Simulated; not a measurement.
# Pb4Lu2Au2, PBEsol with spin-orbit coupling: a self-consistent calculation at fixed positions

Program: an electronic-structure code (development build), plane waves with its own PAW datasets. The cell is a known structure type with other elements put in, at an estimated volume. It was generated, and needn't be a real material.

## Input

Lengths are in Å, energies in eV and positions fractional. Keys for the starting density, mixing and convergence are left out.

```yaml
crystal:
  lattice:
    - [4.514622, 0.0, 0.0]
    - [0.0, 4.514622, 0.0]
    - [0.0, 0.0, 9.703069]
  atoms:
    - { symbol: Pb, position: [0.25, 0.25, 0.818] }
    - { symbol: Pb, position: [0.75, 0.75, 0.182] }
    - { symbol: Lu, position: [0.75, 0.75, 0.7622] }
    - { symbol: Lu, position: [0.25, 0.25, 0.2378] }
    - { symbol: Pb, position: [0.75, 0.25, 0.5] }
    - { symbol: Pb, position: [0.25, 0.75, 0.5] }
    - { symbol: Au, position: [0.75, 0.25, 0.0] }
    - { symbol: Au, position: [0.25, 0.75, 0.0] }
kpoints:
  mp_grid: { grid: [4, 4, 2], shift: [0.0, 0.0, 0.5] }
magnetization:
  noncollinear: true
  spin_orbit: true
scf:
  occupations: { method: fermi_dirac }
hamiltonian:
  pseudopotentials: { kind: paw_fr }
  xc: pbesol
basis:
  ecutwfc: 420
```

## Result

- Free energy: -102517.6771 eV per cell, -12814.7096 eV per atom (its zero depends on the PAW datasets)
- Energy extrapolated to zero smearing: -102517.5891 eV per cell
- Valence electrons: 144
- k-points at the start of the run: 6
- Spin: spinor wavefunctions, with every site's spin moment under 0.01 μB

Electrons near each atom are the smooth valence density's integral over a sphere (radii in Å: Pb 1.40, Lu 1.40, Au 1.40). The spheres may overlap, only waves up to 11 Å⁻¹ are summed, and the values aren't ionic charges.

| Atom | Electrons |
|---|---|
| Pb 1 | 12.20 |
| Pb 2 | 12.20 |
| Lu 3 | 22.75 |
| Lu 4 | 22.75 |
| Pb 5 | 12.10 |
| Pb 6 | 12.10 |
| Au 7 | 17.89 |
| Au 8 | 17.89 |

Long-wave Fourier components of the smooth valence density, as its integral over the cell times exp(-iG·r), in electrons:

| h k l | d, Å | Re | Im |
|---|---|---|---|
| 0 0 1 | 9.703 | 24.5 | 0.00 |
| 0 0 2 | 4.851 | -3.01 | 0.00 |
| 0 1 1 | 4.093 | -21.8 | 0.00 |
| 0 1 -1 | 4.093 | 21.8 | 0.00 |
| 1 0 1 | 4.093 | -21.8 | 0.00 |
| 1 0 -1 | 4.093 | 21.8 | 0.00 |
| 0 1 2 | 3.305 | 6.86 | 0.00 |
| 0 1 -2 | 3.305 | -6.86 | 0.00 |
| 1 0 2 | 3.305 | 6.86 | 0.00 |
| 1 0 -2 | 3.305 | -6.86 | 0.00 |
| 0 0 3 | 3.234 | -14.9 | 0.00 |
| 1 1 0 | 3.192 | -10.7 | 0.00 |
| 1 -1 0 | 3.192 | 10.7 | 0.00 |
| 1 1 1 | 3.032 | -0.42 | 0.00 |

This state isn't known to be the ground state.
